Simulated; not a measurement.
# Ba2CaInSe6, a composed functional: a self-consistent calculation at fixed positions

Program: an electronic-structure code (development build), plane waves with its own PAW datasets. The cell is a known structure type with other elements put in, then strained and with its atoms displaced. It was generated, and needn't be a real material.

## Input

Lengths are in Å, energies in eV and positions fractional. Keys for the starting density, mixing and convergence are left out.

```yaml
crystal:
  lattice:
    - [0.030542, 4.72631, 4.741073]
    - [4.725953, 0.012827, 4.758787]
    - [4.742092, 4.760163, -0.003312]
  atoms:
    - { symbol: Ba, position: [0.230032, 0.251626, 0.271288] }
    - { symbol: Ba, position: [0.767191, 0.747028, 0.754076] }
    - { symbol: Ca, position: [0.025931, 0.019764, 0.972939] }
    - { symbol: In, position: [0.535791, 0.50512, 0.474165] }
    - { symbol: Se, position: [0.689358, 0.252237, 0.28627] }
    - { symbol: Se, position: [0.294002, 0.713362, 0.262969] }
    - { symbol: Se, position: [0.260445, 0.739709, 0.747379] }
    - { symbol: Se, position: [0.713115, 0.293498, 0.74954] }
    - { symbol: Se, position: [0.291736, 0.309906, 0.697101] }
    - { symbol: Se, position: [0.736417, 0.717563, 0.288113] }
kpoints:
  mp_grid: { grid: [4, 4, 4], shift: [0.0, 0.5, 0.5] }
magnetization:
  spin_polarized: false
scf:
  occupations: { method: fermi_dirac, width: 0.0275 }
  lower_state_search: "off"
hamiltonian:
  pseudopotentials: { kind: paw }
  xc: { exchange: r2scan, correlation: pbesol }
basis:
  ecutwfc: 500
```

## Result

- Free energy: -52296.5290 eV per cell, -5229.6529 eV per atom (its zero depends on the PAW datasets)
- Energy extrapolated to zero smearing: -52296.5195 eV per cell
- Valence electrons: 139
- k-points at the start of the run: 32
- Spin: not polarised

Electrons near each atom are the smooth valence density's integral over a sphere (radii in Å: Ba 1.40, Ca 1.40, In 1.40, Se 1.40). The spheres may overlap, only waves up to 11 Å⁻¹ are summed, and the values aren't ionic charges.

| Atom | Electrons |
|---|---|
| Ba 1 | 7.39 |
| Ba 2 | 7.39 |
| Ca 3 | 8.97 |
| In 4 | 13.79 |
| Se 5 | 15.59 |
| Se 6 | 15.57 |
| Se 7 | 15.42 |
| Se 8 | 15.56 |
| Se 9 | 15.63 |
| Se 10 | 15.89 |

Long-wave Fourier components of the smooth valence density, as its integral over the cell times exp(-iG·r), in electrons:

| h k l | d, Å | Re | Im |
|---|---|---|---|
| 0 0 1 | 5.489 | -15.8 | -0.26 |
| 1 1 1 | 5.484 | -7.65 | 1.07 |
| 0 1 0 | 5.464 | -19.0 | 0.23 |
| 1 0 0 | 5.437 | -18.9 | 0.71 |
| 1 1 0 | 4.752 | 34.3 | 2.99 |
| 1 0 1 | 4.737 | 33.3 | 2.17 |
| 0 1 1 | 4.719 | 32.2 | 2.05 |
| 0 1 -1 | 3.362 | 3.32 | 2.52 |
| 1 1 2 | 3.360 | -0.99 | 1.32 |
| 1 2 1 | 3.353 | 1.27 | -3.42 |
| 2 1 1 | 3.347 | -0.18 | 7.54 |
| 1 0 -1 | 3.343 | 2.10 | -7.00 |
| 1 -1 0 | 3.326 | 2.39 | -4.82 |
| 1 0 2 | 2.866 | -3.62 | -0.51 |

This state isn't known to be the ground state.
